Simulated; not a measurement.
# H4K2N2, r2SCAN: a self-consistent calculation at fixed positions

Program: an electronic-structure code (development build), plane waves with its own PAW datasets. The cell is disordered. It was generated, and needn't be a real material.

## Input

Lengths are in Å, energies in eV and positions fractional. Keys for the starting density, mixing and convergence are left out.

```yaml
crystal:
  lattice:
    - [5.528875, 0.846036, -0.517581]
    - [-0.576507, 4.134381, 0.282673]
    - [0.632197, 0.153529, 4.776387]
  atoms:
    - { symbol: H, position: [0.970415, 0.008499, 0.481626] }
    - { symbol: H, position: [0.697568, 0.291352, 0.082773] }
    - { symbol: H, position: [0.12171, 0.806398, 0.621111] }
    - { symbol: H, position: [0.363756, 0.594478, 0.199765] }
    - { symbol: K, position: [0.6224, 0.790927, 0.769938] }
    - { symbol: K, position: [0.11842, 0.276029, 0.906291] }
    - { symbol: "N", position: [0.799756, 0.320129, 0.458392] }
    - { symbol: "N", position: [0.046158, 0.615129, 0.3628] }
kpoints:
  mp_grid: { grid: [3, 4, 4], shift: [0.0, 0.0, 0.5] }
magnetization:
  spin_polarized: false
scf:
  occupations: { method: cold, width: 0.0129 }
  lower_state_search: "off"
hamiltonian:
  pseudopotentials: { kind: paw }
  xc: r2scan
basis:
  ecutwfc: 500
```

## Result

- Free energy: -3910.1547 eV per cell, -488.7693 eV per atom (its zero depends on the PAW datasets)
- Energy extrapolated to zero smearing: -3910.1548 eV per cell
- Valence electrons: 32
- k-points at the start of the run: 24
- Spin: not polarised

Electrons near each atom are the smooth valence density's integral over a sphere (radii in Å: H 0.66, K 1.40, N 1.02). The spheres may overlap, only waves up to 11 Å⁻¹ are summed, and the values aren't ionic charges.

| Atom | Electrons |
|---|---|
| H 1 | 0.52 |
| H 2 | 0.51 |
| H 3 | 0.57 |
| H 4 | 0.52 |
| K 5 | 7.88 |
| K 6 | 7.89 |
| N 7 | 4.39 |
| N 8 | 4.36 |

Long-wave Fourier components of the smooth valence density, as the integral over the cell of the density times exp(-iG·r), in electrons:

| h k l | d, Å | Re | Im |
|---|---|---|---|
| 1 0 0 | 5.612 | 6.33 | 2.90 |
| 0 0 1 | 4.801 | -0.81 | 5.28 |
| 0 1 0 | 4.170 | -4.15 | -0.80 |
| 1 0 1 | 3.726 | -3.55 | -8.96 |
| 1 0 -1 | 3.574 | -0.25 | -1.02 |
| 1 1 0 | 3.353 | -5.49 | -4.98 |
| 1 -1 0 | 3.342 | -1.15 | 7.38 |
| 0 1 1 | 3.281 | -0.16 | 0.91 |
| 0 1 -1 | 3.030 | 2.88 | -6.62 |
| 1 1 1 | 2.872 | 0.67 | -8.81 |
| 2 0 0 | 2.806 | 0.50 | -9.60 |
| 1 -1 -1 | 2.794 | 13.0 | -1.36 |
| 1 -1 1 | 2.694 | -0.19 | 11.2 |
| 1 1 -1 | 2.640 | -9.90 | 3.22 |

This state isn't known to be the ground state.
